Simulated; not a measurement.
# WC, a composed functional: a self-consistent calculation at fixed positions

Program: an electronic-structure code (development build), plane waves with its own PAW datasets. The cell matches entry 9007456 of the Crystallography Open Database, at 0.982 times its volume per atom.

## Input

Lengths are in Å, energies in eV and positions fractional. Keys for the starting density, mixing and convergence are left out.

```yaml
crystal:
  lattice:
    - [2.88861205, 0.0, 0.0]
    - [-1.44430602, 2.5016086, 0.0]
    - [0.0, 0.0, 2.81914224]
  atoms:
    - { symbol: W, position: [0.0, 0.0, 0.0] }
    - { symbol: C, position: [0.66667, 0.33333, 0.5] }
kpoints:
  mp_grid: { grid: [7, 7, 6], shift: [0.0, 0.0, 0.0] }
magnetization:
  spin_polarized: false
scf:
  occupations: { method: fermi_dirac, width: 0.0945 }
  lower_state_search: "off"
hamiltonian:
  pseudopotentials: { kind: paw }
  xc: { exchange: { slater: 0.35, b88: 0.65 }, correlation: pbe }
basis:
  ecutwfc: 420
```

## Result

- Free energy: -10536.9925 eV per cell, -5268.4963 eV per atom (its zero depends on the PAW datasets)
- Energy extrapolated to zero smearing: -10536.9865 eV per cell
- Valence electrons: 18
- k-points at the start of the run: 32
- Spin: not polarised

Electrons near each atom are the smooth valence density's integral over a sphere (radii in Å: W 1.40, C 1.06). The spheres may overlap, only waves up to 11 Å⁻¹ are summed, and the values aren't ionic charges.

| Atom | Electrons |
|---|---|
| W 1 | 13.08 |
| C 2 | 4.11 |

Long-wave Fourier components of the smooth valence density, as its integral over the cell times exp(-iG·r), in electrons:

| h k l | d, Å | Re | Im |
|---|---|---|---|
| 0 0 1 | 2.819 | 4.59 | 0.00 |
| 0 1 0 | 2.502 | 4.81 | -1.59 |
| 1 0 0 | 2.502 | 4.81 | 1.59 |
| 1 -1 0 | 2.502 | 4.81 | -1.59 |
| 0 1 1 | 1.871 | 3.85 | 0.90 |
| 0 1 -1 | 1.871 | 3.85 | 0.90 |
| 1 0 1 | 1.871 | 3.85 | -0.90 |
| 1 0 -1 | 1.871 | 3.85 | -0.90 |
| 1 -1 1 | 1.871 | 3.85 | 0.90 |
| 1 -1 -1 | 1.871 | 3.85 | 0.90 |
| 1 -2 0 | 1.444 | 2.00 | 0.00 |
| 1 1 0 | 1.444 | 2.00 | 0.00 |
| 2 -1 0 | 1.444 | 2.00 | 0.00 |
| 0 0 2 | 1.410 | 1.81 | 0.00 |

This state isn't known to be the ground state.
